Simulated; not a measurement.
# As2Mn2Yb, r2SCAN with spin-orbit coupling: a self-consistent calculation at fixed positions

Program: an electronic-structure code (development build), plane waves with its own PAW datasets. The cell matches entry 1525186 of the Crystallography Open Database, at 1.044 times its volume per atom.

## Input

Lengths are in Å, energies in eV and positions fractional. Keys for the starting density, mixing and convergence are left out.

```yaml
crystal:
  lattice:
    - [2.143708, 3.713008, 0.0]
    - [-2.143708, 3.713008, 0.0]
    - [0.0, 0.0, 7.065208]
  atoms:
    - { symbol: As, position: [0.3333, 0.3334, 0.26] }
    - { symbol: As, position: [0.6667, 0.6666, 0.74] }
    - { symbol: Mn, position: [0.3333, 0.3334, 0.62] }
    - { symbol: Mn, position: [0.6667, 0.6666, 0.38] }
    - { symbol: Yb, position: [0.0, 0.0, 0.0] }
kpoints:
  mp_grid: { grid: [5, 5, 3], shift: [0.0, 0.0, 0.5] }
magnetization:
  noncollinear: true
  spin_orbit: true
scf:
  occupations: { method: fermi_dirac, width: 0.0448 }
hamiltonian:
  pseudopotentials: { kind: paw_fr }
  xc: r2scan
basis:
  ecutwfc: 500
```

## Result

- Free energy: -31310.1313 eV per cell, -6262.0263 eV per atom (its zero depends on the PAW datasets)
- Energy extrapolated to zero smearing: -31310.0960 eV per cell
- Valence electrons: 84
- k-points at the start of the run: 24
- Spin: spinor wavefunctions, with every site's spin moment under 0.01 μB

Electrons near each atom are the smooth valence density's integral over a sphere (radii in Å: As 1.40, Mn 1.40, Yb 1.40). The spheres may overlap, only waves up to 11 Å⁻¹ are summed, and the values aren't ionic charges.

| Atom | Electrons |
|---|---|
| As 1 | 14.16 |
| As 2 | 14.16 |
| Mn 3 | 14.20 |
| Mn 4 | 14.20 |
| Yb 5 | 21.90 |

Long-wave Fourier components of the smooth valence density, as its integral over the cell times exp(-iG·r), in electrons:

| h k l | d, Å | Re | Im |
|---|---|---|---|
| 0 0 1 | 7.065 | -0.05 | 0.00 |
| 0 1 0 | 3.713 | -4.76 | 0.00 |
| 1 0 0 | 3.713 | -4.74 | 0.00 |
| 1 1 0 | 3.713 | -4.74 | 0.00 |
| 0 0 2 | 3.533 | -2.80 | 0.00 |
| 0 1 1 | 3.287 | 20.4 | 0.00 |
| 0 1 -1 | 3.287 | 31.3 | 0.00 |
| 1 0 1 | 3.287 | 20.4 | 0.00 |
| 1 0 -1 | 3.287 | 31.3 | 0.00 |
| 1 1 1 | 3.287 | 31.3 | 0.00 |
| 1 1 -1 | 3.287 | 20.4 | 0.00 |
| 0 1 2 | 2.559 | 9.04 | 0.00 |
| 0 1 -2 | 2.559 | 37.2 | 0.00 |
| 1 0 2 | 2.559 | 9.03 | 0.00 |

A later search on this cell and these settings reached a state 1038 meV per atom lower, so the state above isn't the ground state.
